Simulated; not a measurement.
# Pb2Tl4Hf2Se8, r2SCAN: a self-consistent calculation at fixed positions

Program: an electronic-structure code (development build), plane waves with its own PAW datasets. The cell is a slab in vacuum. It was generated, and needn't be a real material.

## Input

Lengths are in Å, energies in eV and positions fractional. Keys for the starting density, mixing and convergence are left out.

```yaml
crystal:
  lattice:
    - [8.657749, 0.0, 0.0]
    - [-0.091885, -7.210317, 0.0]
    - [0.0, 0.0, 15.176977]
  atoms:
    - { symbol: Pb, position: [0.296839, 0.991445, 0.328543] }
    - { symbol: Pb, position: [0.050744, 0.492195, 0.327397] }
    - { symbol: Tl, position: [0.550257, 0.823942, 0.067536] }
    - { symbol: Tl, position: [0.052423, 0.786667, 0.070927] }
    - { symbol: Tl, position: [0.312858, 0.293671, 0.074815] }
    - { symbol: Tl, position: [0.805578, 0.321031, 0.070063] }
    - { symbol: Hf, position: [0.80646, 0.986819, 0.325162] }
    - { symbol: Hf, position: [0.552758, 0.490032, 0.322107] }
    - { symbol: Se, position: [0.791533, 0.317464, 0.422821] }
    - { symbol: Se, position: [0.785205, 0.678878, 0.221307] }
    - { symbol: Se, position: [0.584434, 0.17225, 0.223966] }
    - { symbol: Se, position: [0.580021, 0.804643, 0.424309] }
    - { symbol: Se, position: [0.030447, 0.84488, 0.427634] }
    - { symbol: Se, position: [0.024785, 0.121767, 0.216392] }
    - { symbol: Se, position: [0.341676, 0.631794, 0.214055] }
    - { symbol: Se, position: [0.35742, 0.360481, 0.431971] }
kpoints:
  mp_grid: { grid: [2, 3, 1], shift: [0.0, 0.0, 0.0] }
magnetization:
  spin_polarized: false
scf:
  occupations: { method: fermi_dirac, width: 0.0161 }
  lower_state_search: "off"
hamiltonian:
  pseudopotentials: { kind: paw }
  xc: r2scan
basis:
  ecutwfc: 500
```

## Result

- Free energy: -144978.6347 eV per cell, -9061.1647 eV per atom (its zero depends on the PAW datasets)
- Energy extrapolated to zero smearing: -144978.6347 eV per cell
- Valence electrons: 260
- k-points at the start of the run: 4
- Spin: not polarised

Electrons near each atom are the smooth valence density's integral over a sphere (radii in Å: Pb 1.40, Tl 1.40, Hf 1.40, Se 1.40). The spheres may overlap, only waves up to 11 Å⁻¹ are summed, and the values aren't ionic charges.

| Atom | Electrons |
|---|---|
| Pb 1 | 11.84 |
| Pb 2 | 11.85 |
| Tl 3 | 11.13 |
| Tl 4 | 11.11 |
| Tl 5 | 11.11 |
| Tl 6 | 11.12 |
| Hf 7 | 23.68 |
| Hf 8 | 23.75 |
| Se 9 | 14.98 |
| Se 10 | 15.05 |
| Se 11 | 15.05 |
| Se 12 | 14.99 |
| Se 13 | 14.97 |
| Se 14 | 15.01 |
| Se 15 | 15.00 |
| Se 16 | 14.99 |

Long-wave Fourier components of the smooth valence density, as its integral over the cell times exp(-iG·r), in electrons:

| h k l | d, Å | Re | Im |
|---|---|---|---|
| 0 0 1 | 15.177 | -34.7 | -181 |
| 1 0 0 | 8.657 | -13.8 | 29.4 |
| 0 0 2 | 7.588 | -32.9 | 47.7 |
| 1 0 1 | 7.520 | 29.2 | -0.95 |
| 1 0 -1 | 7.520 | -18.9 | -22.0 |
| 0 1 0 | 7.210 | -1.41 | 2.82 |
| 0 1 1 | 6.513 | 3.11 | -0.45 |
| 0 1 -1 | 6.513 | -0.22 | -0.73 |
| 1 0 2 | 5.707 | -12.4 | -19.1 |
| 1 0 -2 | 5.707 | 21.0 | -6.18 |
| 1 -1 0 | 5.575 | 28.6 | 7.49 |
| 1 1 0 | 5.506 | 28.4 | 15.8 |
| 1 -1 1 | 5.233 | -6.51 | -24.6 |
| 1 -1 -1 | 5.233 | -23.4 | 22.0 |

This state isn't known to be the ground state.
